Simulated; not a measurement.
# ThSb, a composed functional: a self-consistent calculation at fixed positions

Program: an electronic-structure code (development build), plane waves with its own PAW datasets. The cell is a known structure type with other elements put in, at an estimated volume. It was generated, and needn't be a real material.

## Input

Lengths are in Å, energies in eV and positions fractional. Keys for the starting density, mixing and convergence are left out.

```yaml
crystal:
  lattice:
    - [0.0, 3.286982, 3.286982]
    - [3.286982, 0.0, 3.286982]
    - [3.286982, 3.286982, 0.0]
  atoms:
    - { symbol: Th, position: [0.0, 0.0, 0.0] }
    - { symbol: Sb, position: [0.5, 0.5, 0.5] }
kpoints:
  mp_grid: { grid: [5, 5, 5], shift: [0.0, 0.0, 0.0] }
magnetization:
  spin_polarized: false
scf:
  occupations: { method: cold, width: 0.2324 }
  lower_state_search: "off"
hamiltonian:
  pseudopotentials: { kind: paw }
  xc:
    exchange: { pbe: { weight: 1.0, kappa: 0.894, mu: 0.1169 } }
    correlation: pbe
basis:
  ecutwfc: 420
```

## Result

- Free energy: -19419.8015 eV per cell, -9709.9007 eV per atom (its zero depends on the PAW datasets)
- Energy extrapolated to zero smearing: -19419.7972 eV per cell
- Valence electrons: 27
- k-points at the start of the run: 10
- Spin: not polarised

Electrons near each atom are the smooth valence density's integral over a sphere (radii in Å: Th 1.40, Sb 1.40). The spheres may overlap, only waves up to 11 Å⁻¹ are summed, and the values aren't ionic charges.

| Atom | Electrons |
|---|---|
| Th 1 | 8.40 |
| Sb 2 | 13.22 |

Long-wave Fourier components of the smooth valence density, as its integral over the cell times exp(-iG·r), in electrons:

| h k l | d, Å | Re | Im |
|---|---|---|---|
| 0 0 1 | 3.796 | -5.01 | 0.00 |
| 0 1 0 | 3.796 | -5.01 | 0.00 |
| 1 0 0 | 3.796 | -5.01 | 0.00 |
| 1 1 1 | 3.796 | -5.01 | 0.00 |
| 0 1 1 | 3.287 | 13.9 | 0.00 |
| 1 0 1 | 3.287 | 13.9 | 0.00 |
| 1 1 0 | 3.287 | 13.9 | 0.00 |
| 0 1 -1 | 2.324 | 8.90 | 0.00 |
| 1 0 -1 | 2.324 | 8.90 | 0.00 |
| 1 1 2 | 2.324 | 8.90 | 0.00 |
| 1 2 1 | 2.324 | 8.90 | 0.00 |
| 1 -1 0 | 2.324 | 8.90 | 0.00 |
| 2 1 1 | 2.324 | 8.90 | 0.00 |
| 0 1 2 | 1.982 | -4.67 | 0.00 |

This state isn't known to be the ground state.
